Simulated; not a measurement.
# Li4C2O6, r2SCAN: a self-consistent calculation at fixed positions

Program: an electronic-structure code (development build), plane waves with its own PAW datasets. The cell is disordered. It was generated, and needn't be a real material.

## Input

Lengths are in Å, energies in eV and positions fractional. Keys for the starting density, mixing and convergence are left out.

```yaml
crystal:
  lattice:
    - [4.507024, 0.319845, -0.422077]
    - [-0.743812, 5.794238, 0.898658]
    - [-0.239092, 0.327414, 4.85087]
  atoms:
    - { symbol: Li, position: [0.313469, 0.021154, 0.776072] }
    - { symbol: Li, position: [0.790889, 0.606353, 0.227492] }
    - { symbol: Li, position: [0.76323, 0.221892, 0.02671] }
    - { symbol: Li, position: [0.322233, 0.69226, 0.435764] }
    - { symbol: C, position: [0.363322, 0.620014, 0.927408] }
    - { symbol: C, position: [0.13366, 0.043084, 0.312021] }
    - { symbol: O, position: [0.681776, 0.558271, 0.747285] }
    - { symbol: O, position: [0.109938, 0.330429, 0.465033] }
    - { symbol: O, position: [0.706108, 0.90957, 0.601095] }
    - { symbol: O, position: [0.990352, 0.729833, 0.82319] }
    - { symbol: O, position: [0.549514, 0.341202, 0.539868] }
    - { symbol: O, position: [0.325762, 0.315835, 0.139155] }
kpoints:
  mp_grid: { grid: [4, 3, 4], shift: [0.5, 0.0, 0.0] }
magnetization:
  spin_polarized: false
scf:
  occupations: { method: fermi_dirac }
  lower_state_search: "off"
hamiltonian:
  pseudopotentials: { kind: paw }
  xc: r2scan
basis:
  ecutwfc: 500
```

## Result

- Free energy: -4711.4865 eV per cell, -392.6239 eV per atom (its zero depends on the PAW datasets)
- Energy extrapolated to zero smearing: -4711.4012 eV per cell
- Valence electrons: 56
- k-points at the start of the run: 24
- Spin: not polarised

Electrons near each atom are the smooth valence density's integral over a sphere (radii in Å: Li 1.40, C 1.06, O 0.95). The spheres may overlap, only waves up to 11 Å⁻¹ are summed, and the values aren't ionic charges.

| Atom | Electrons |
|---|---|
| Li 1 | 2.83 |
| Li 2 | 2.71 |
| Li 3 | 2.69 |
| Li 4 | 2.91 |
| C 5 | 3.23 |
| C 6 | 3.13 |
| O 7 | 5.43 |
| O 8 | 5.36 |
| O 9 | 5.36 |
| O 10 | 5.47 |
| O 11 | 5.35 |
| O 12 | 5.45 |

Long-wave Fourier components of the smooth valence density, as its integral over the cell times exp(-iG·r), in electrons:

| h k l | d, Å | Re | Im |
|---|---|---|---|
| 0 1 0 | 5.756 | -8.13 | -1.76 |
| 0 0 1 | 4.708 | -6.64 | 6.52 |
| 1 0 0 | 4.492 | -2.81 | -0.45 |
| 0 1 1 | 4.106 | -12.6 | 3.05 |
| 1 -1 0 | 3.613 | 10.4 | -4.18 |
| 1 1 0 | 3.473 | -2.76 | 3.10 |
| 1 0 -1 | 3.473 | 10.4 | -0.36 |
| 0 1 -1 | 3.310 | 8.33 | 3.73 |
| 1 -1 -1 | 3.263 | -6.59 | -2.62 |
| 1 0 1 | 3.065 | -6.76 | -3.78 |
| 0 2 0 | 2.878 | -5.01 | 3.68 |
| 1 1 1 | 2.842 | 1.37 | 2.28 |
| 1 1 -1 | 2.750 | 3.30 | 0.67 |
| 0 2 1 | 2.733 | -0.35 | -6.47 |

This state isn't known to be the ground state.
